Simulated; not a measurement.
# Yb2Pt4Si4, a composed functional: a self-consistent calculation at fixed positions

Program: an electronic-structure code (development build), plane waves with its own PAW datasets. The cell is a slab in vacuum. It was generated, and needn't be a real material.

## Input

Lengths are in Å, energies in eV and positions fractional. Keys for the starting density, mixing and convergence are left out.

```yaml
crystal:
  lattice:
    - [4.067308, 0.0, 0.0]
    - [2.202604, -5.711988, 0.0]
    - [0.0, 0.0, 15.399268]
  atoms:
    - { symbol: Yb, position: [0.838557, 0.241849, 0.21961] }
    - { symbol: Yb, position: [0.761611, 0.487078, 0.463716] }
    - { symbol: Pt, position: [0.776301, 0.512787, 0.033256] }
    - { symbol: Pt, position: [0.543979, 0.805147, 0.270037] }
    - { symbol: Pt, position: [0.116473, 0.666311, 0.16077] }
    - { symbol: Pt, position: [0.017327, 0.915498, 0.392176] }
    - { symbol: Si, position: [0.347075, 0.303093, 0.058355] }
    - { symbol: Si, position: [0.204088, 0.591856, 0.319638] }
    - { symbol: Si, position: [0.576366, 0.87106, 0.131321] }
    - { symbol: Si, position: [0.383757, 0.151972, 0.365932] }
kpoints:
  mp_grid: { grid: [5, 3, 1], shift: [0.0, 0.0, 0.0] }
magnetization:
  spin_polarized: false
scf:
  occupations: { method: fermi_dirac }
  lower_state_search: standard
hamiltonian:
  pseudopotentials: { kind: paw }
  xc: { exchange: r2scan, correlation: pbe }
basis:
  ecutwfc: 500
```

## Result

- Free energy: -80305.9213 eV per cell, -8030.5921 eV per atom (its zero depends on the PAW datasets)
- Energy extrapolated to zero smearing: -80305.7794 eV per cell
- Valence electrons: 136
- k-points at the start of the run: 8
- Spin: not polarised

Electrons near each atom are the smooth valence density's integral over a sphere (radii in Å: Yb 1.40, Pt 1.40, Si 1.40). The spheres may overlap, only waves up to 11 Å⁻¹ are summed, and the values aren't ionic charges.

| Atom | Electrons |
|---|---|
| Yb 1 | 21.97 |
| Yb 2 | 21.94 |
| Pt 3 | 17.05 |
| Pt 4 | 17.43 |
| Pt 5 | 17.32 |
| Pt 6 | 17.25 |
| Si 7 | 3.45 |
| Si 8 | 4.09 |
| Si 9 | 4.15 |
| Si 10 | 3.52 |

Long-wave Fourier components of the smooth valence density, as its integral over the cell times exp(-iG·r), in electrons:

| h k l | d, Å | Re | Im |
|---|---|---|---|
| 0 0 1 | 15.399 | -5.70 | -86.1 |
| 0 0 2 | 7.700 | -5.48 | 0.81 |
| 0 1 0 | 5.712 | -24.0 | 13.0 |
| 0 1 1 | 5.355 | 0.57 | -2.39 |
| 0 1 -1 | 5.355 | -19.2 | -2.05 |
| 0 0 3 | 5.133 | -13.8 | -10.7 |
| 0 1 2 | 4.588 | -34.4 | 13.9 |
| 0 1 -2 | 4.588 | -25.8 | -16.4 |
| 1 1 0 | 3.866 | 16.3 | -29.5 |
| 0 0 4 | 3.850 | 21.4 | 23.9 |
| 0 1 3 | 3.818 | 23.7 | 20.1 |
| 0 1 -3 | 3.818 | 5.29 | -7.77 |
| 1 0 0 | 3.795 | 20.2 | 36.7 |
| 1 1 1 | 3.750 | -18.1 | -7.21 |

This state isn't known to be the ground state.
